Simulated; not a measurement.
# Lu2I2O2, PBE with spin-orbit coupling: a self-consistent calculation at fixed positions

Program: an electronic-structure code (development build), plane waves with its own PAW datasets. The cell matches entry 2216822 of the Crystallography Open Database, at 0.994 times its volume per atom.

## Input

Lengths are in Å, energies in eV and positions fractional. Keys for the starting density, mixing and convergence are left out.

```yaml
crystal:
  lattice:
    - [3.8507911, 0.0, 0.0]
    - [0.0, 3.8507911, 0.0]
    - [0.0, 0.0, 9.1706413]
  atoms:
    - { symbol: Lu, position: [0.75, 0.75, 0.38386] }
    - { symbol: Lu, position: [0.25, 0.25, 0.61614] }
    - { symbol: I, position: [0.25, 0.25, 0.17918] }
    - { symbol: I, position: [0.75, 0.75, 0.82082] }
    - { symbol: O, position: [0.75, 0.25, 0.5] }
    - { symbol: O, position: [0.25, 0.75, 0.5] }
kpoints:
  mp_grid: { grid: [5, 5, 2], shift: [0.5, 0.5, 0.0] }
magnetization:
  noncollinear: true
  spin_orbit: true
scf:
  occupations: { method: fermi_dirac, width: 0.0512 }
hamiltonian:
  pseudopotentials: { kind: paw_fr }
  xc: pbe
basis:
  ecutwfc: 420
```

## Result

- Free energy: -45676.5814 eV per cell, -7612.7636 eV per atom (its zero depends on the PAW datasets)
- Energy extrapolated to zero smearing: -45676.5814 eV per cell
- Valence electrons: 96
- k-points at the start of the run: 12
- Spin: spinor wavefunctions, with every site's spin moment under 0.01 μB

Electrons near each atom are the smooth valence density's integral over a sphere (radii in Å: Lu 1.40, I 1.40, O 0.95). The spheres may overlap, only waves up to 11 Å⁻¹ are summed, and the values aren't ionic charges.

| Atom | Electrons |
|---|---|
| Lu 1 | 23.04 |
| Lu 2 | 23.04 |
| I 3 | 15.14 |
| I 4 | 15.14 |
| O 5 | 5.79 |
| O 6 | 5.79 |

Long-wave Fourier components of the smooth valence density, as its integral over the cell times exp(-iG·r), in electrons:

| h k l | d, Å | Re | Im |
|---|---|---|---|
| 0 0 1 | 9.171 | -33.3 | 0.00 |
| 0 0 2 | 4.585 | -1.31 | 0.00 |
| 0 1 1 | 3.550 | 4.02 | 0.00 |
| 0 1 -1 | 3.550 | -4.02 | 0.00 |
| 1 0 1 | 3.550 | 4.02 | 0.00 |
| 1 0 -1 | 3.550 | -4.02 | 0.00 |
| 0 0 3 | 3.057 | -8.99 | 0.00 |
| 0 1 2 | 2.949 | -49.3 | 0.00 |
| 0 1 -2 | 2.949 | 49.3 | 0.00 |
| 1 0 2 | 2.949 | -49.3 | 0.00 |
| 1 0 -2 | 2.949 | 49.3 | 0.00 |
| 1 1 0 | 2.723 | -42.3 | 0.00 |
| 1 -1 0 | 2.723 | 42.3 | 0.00 |
| 1 1 1 | 2.610 | 7.61 | 0.00 |

This state isn't known to be the ground state.
